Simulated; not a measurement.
# Mg8Th4, r2SCAN: a self-consistent calculation at fixed positions

Program: an electronic-structure code (development build), plane waves with its own PAW datasets. The cell is a known structure type with other elements put in, then strained and with its atoms displaced. It was generated, and needn't be a real material.

## Input

Lengths are in Å, energies in eV and positions fractional. Keys for the starting density, mixing and convergence are left out.

```yaml
crystal:
  lattice:
    - [3.130665, 5.313256, -0.005551]
    - [-3.031494, 5.255999, -0.011059]
    - [0.008905, -0.015504, 9.848616]
  atoms:
    - { symbol: Mg, position: [0.841723, 0.827104, 0.256619] }
    - { symbol: Mg, position: [0.158355, 0.64526, 0.747946] }
    - { symbol: Mg, position: [0.356572, 0.805168, 0.265841] }
    - { symbol: Mg, position: [0.164147, 0.163404, 0.76823] }
    - { symbol: Mg, position: [0.827108, 0.331204, 0.267045] }
    - { symbol: Mg, position: [0.680738, 0.155888, 0.767543] }
    - { symbol: Mg, position: [0.006118, 0.01933, 0.984472] }
    - { symbol: Mg, position: [0.005548, 0.984452, 0.500076] }
    - { symbol: Th, position: [0.340281, 0.328988, 0.066675] }
    - { symbol: Th, position: [0.673675, 0.677616, 0.566354] }
    - { symbol: Th, position: [0.341473, 0.319825, 0.436435] }
    - { symbol: Th, position: [0.667497, 0.689925, 0.935701] }
kpoints:
  mp_grid: { grid: [4, 4, 2], shift: [0.0, 0.5, 0.5] }
magnetization:
  spin_polarized: false
scf:
  occupations: { method: fermi_dirac }
  lower_state_search: "off"
hamiltonian:
  pseudopotentials: { kind: paw }
  xc: r2scan
basis:
  ecutwfc: 500
```

## Result

- Free energy: -68389.0199 eV per cell, -5699.0850 eV per atom (its zero depends on the PAW datasets)
- Energy extrapolated to zero smearing: -68388.8288 eV per cell
- Valence electrons: 128
- k-points at the start of the run: 16
- Spin: not polarised

Electrons near each atom are the smooth valence density's integral over a sphere (radii in Å: Mg 1.40, Th 1.40). The spheres may overlap, only waves up to 11 Å⁻¹ are summed, and the values aren't ionic charges.

| Atom | Electrons |
|---|---|
| Mg 1 | 8.95 |
| Mg 2 | 8.97 |
| Mg 3 | 8.96 |
| Mg 4 | 9.00 |
| Mg 5 | 8.95 |
| Mg 6 | 8.99 |
| Mg 7 | 8.98 |
| Mg 8 | 8.96 |
| Th 9 | 8.45 |
| Th 10 | 8.45 |
| Th 11 | 8.45 |
| Th 12 | 8.45 |

Long-wave Fourier components of the smooth valence density, as its integral over the cell times exp(-iG·r), in electrons:

| h k l | d, Å | Re | Im |
|---|---|---|---|
| 0 0 1 | 9.849 | -0.43 | 0.96 |
| 1 0 0 | 5.367 | 9.90 | 1.27 |
| 1 1 0 | 5.284 | 7.70 | 1.15 |
| 0 1 0 | 5.280 | 10.4 | 0.66 |
| 0 0 2 | 4.924 | -13.0 | 9.20 |
| 1 0 -1 | 4.712 | -4.95 | -3.71 |
| 1 0 1 | 4.712 | 4.43 | 2.85 |
| 1 1 -1 | 4.662 | 4.13 | 0.84 |
| 0 1 -1 | 4.660 | -4.09 | -5.66 |
| 1 1 1 | 4.650 | -5.78 | -2.10 |
| 0 1 1 | 4.647 | 6.44 | -1.13 |
| 1 0 -2 | 3.628 | 1.13 | -3.09 |
| 1 0 2 | 3.628 | -0.70 | 0.25 |
| 1 1 -2 | 3.608 | -2.61 | -3.94 |

This state isn't known to be the ground state.
